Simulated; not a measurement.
# Mn2O2Br2, r2SCAN: a self-consistent calculation at fixed positions

Program: an electronic-structure code (development build), plane waves with its own PAW datasets. The cell is a known structure type with other elements put in, then strained and with its atoms displaced. It was generated, and needn't be a real material.

## Input

Lengths are in Å, energies in eV and positions fractional. Keys for the starting density, mixing and convergence are left out.

```yaml
crystal:
  lattice:
    - [3.968066, 0.04072, 0.03605]
    - [0.04072, 3.686721, -0.059306]
    - [0.067861, -0.111638, 7.210207]
  atoms:
    - { symbol: Mn, position: [0.012525, 0.502545, 0.155785] }
    - { symbol: Mn, position: [0.470698, 0.979081, 0.834083] }
    - { symbol: O, position: [0.020487, 0.973226, 0.997263] }
    - { symbol: O, position: [0.528818, 0.514109, 0.976014] }
    - { symbol: Br, position: [0.008043, 0.520763, 0.64983] }
    - { symbol: Br, position: [0.466952, 0.02448, 0.368104] }
kpoints:
  mp_grid: { grid: [5, 5, 3], shift: [0.0, 0.5, 0.0] }
magnetization:
  spin_polarized: false
scf:
  occupations: { method: gaussian, width: 0.0508 }
  lower_state_search: "off"
hamiltonian:
  pseudopotentials: { kind: paw }
  xc: r2scan
basis:
  ecutwfc: 500
```

## Result

- Free energy: -14524.7694 eV per cell, -2420.7949 eV per atom (its zero depends on the PAW datasets)
- Energy extrapolated to zero smearing: -14524.7692 eV per cell
- Valence electrons: 56
- k-points at the start of the run: 38
- Spin: not polarised

Electrons near each atom are the smooth valence density's integral over a sphere (radii in Å: Mn 1.40, O 0.95, Br 1.40). The spheres may overlap, only waves up to 11 Å⁻¹ are summed, and the values aren't ionic charges.

| Atom | Electrons |
|---|---|
| Mn 1 | 13.76 |
| Mn 2 | 13.95 |
| O 3 | 5.50 |
| O 4 | 5.50 |
| Br 5 | 6.03 |
| Br 6 | 6.01 |

Long-wave Fourier components of the smooth valence density, as its integral over the cell times exp(-iG·r), in electrons:

| h k l | d, Å | Re | Im |
|---|---|---|---|
| 0 0 1 | 7.207 | 18.5 | 1.85 |
| 1 0 0 | 3.967 | 0.28 | -3.94 |
| 0 1 0 | 3.685 | -0.16 | 2.88 |
| 0 0 2 | 3.603 | -1.53 | 1.18 |
| 1 0 1 | 3.503 | 1.53 | -14.2 |
| 1 0 -1 | 3.448 | 0.51 | 12.9 |
| 0 1 -1 | 3.324 | 1.01 | -10.3 |
| 0 1 1 | 3.239 | -2.77 | 14.4 |
| 1 1 0 | 2.729 | -15.3 | -2.77 |
| 1 0 2 | 2.693 | 1.74 | -21.1 |
| 1 -1 0 | 2.671 | -15.4 | -2.42 |
| 1 0 -2 | 2.642 | -0.20 | 23.4 |
| 0 1 -2 | 2.618 | 0.01 | -19.5 |
| 1 1 -1 | 2.562 | -2.51 | -2.58 |

This state isn't known to be the ground state.
